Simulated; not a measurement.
# TeO2La2, BLYP with spin-orbit coupling: a self-consistent calculation at fixed positions

Program: an electronic-structure code (development build), plane waves with its own PAW datasets. The cell matches entry 1522145 of the Crystallography Open Database, at 0.971 times its volume per atom.

## Input

Lengths are in Å, energies in eV and positions fractional. Keys for the starting density, mixing and convergence are left out.

```yaml
crystal:
  lattice:
    - [0.0, 4.083456, 0.0]
    - [4.083456, 0.0, 0.0]
    - [2.041728, 2.041728, -6.48504]
  atoms:
    - { symbol: Te, position: [0.0, 0.0, 0.0] }
    - { symbol: O, position: [0.25, 0.75, 0.5] }
    - { symbol: O, position: [0.75, 0.25, 0.5] }
    - { symbol: La, position: [0.34175, 0.34175, 0.3165] }
    - { symbol: La, position: [0.65825, 0.65825, 0.6835] }
kpoints:
  mp_grid: { grid: [5, 5, 3], shift: [0.0, 0.0, 0.5] }
magnetization:
  noncollinear: true
  spin_orbit: true
scf:
  occupations: { method: fermi_dirac, width: 0.0131 }
hamiltonian:
  pseudopotentials: { kind: paw_fr }
  xc: blyp
basis:
  ecutwfc: 420
```

## Result

- Free energy: -20697.7669 eV per cell, -4139.5534 eV per atom (its zero depends on the PAW datasets)
- Energy extrapolated to zero smearing: -20697.7669 eV per cell
- Valence electrons: 50
- k-points at the start of the run: 24
- Spin: spinor wavefunctions, with every site's spin moment under 0.01 μB

Electrons near each atom are the smooth valence density's integral over a sphere (radii in Å: Te 1.40, O 0.95, La 1.40). The spheres may overlap, only waves up to 11 Å⁻¹ are summed, and the values aren't ionic charges.

| Atom | Electrons |
|---|---|
| Te 1 | 14.28 |
| O 2 | 5.75 |
| O 3 | 5.75 |
| La 4 | 8.29 |
| La 5 | 8.29 |

Long-wave Fourier components of the smooth valence density, as its integral over the cell times exp(-iG·r), in electrons:

| h k l | d, Å | Re | Im |
|---|---|---|---|
| 0 0 1 | 6.485 | -4.26 | 0.00 |
| 0 1 0 | 3.895 | 5.26 | 0.00 |
| 0 1 1 | 3.895 | 5.26 | 0.00 |
| 1 0 0 | 3.895 | 5.26 | 0.00 |
| 1 0 1 | 3.895 | 5.26 | 0.00 |
| 0 0 2 | 3.243 | 13.5 | 0.00 |
| 0 1 2 | 2.969 | 17.3 | 0.00 |
| 0 1 -1 | 2.969 | 17.3 | 0.00 |
| 1 0 2 | 2.969 | 17.3 | 0.00 |
| 1 0 -1 | 2.969 | 17.3 | 0.00 |
| 1 1 1 | 2.887 | 7.73 | 0.00 |
| 1 -1 0 | 2.887 | 7.73 | 0.00 |
| 1 1 0 | 2.638 | 14.0 | 0.00 |
| 1 1 2 | 2.638 | 14.0 | 0.00 |

This state isn't known to be the ground state.
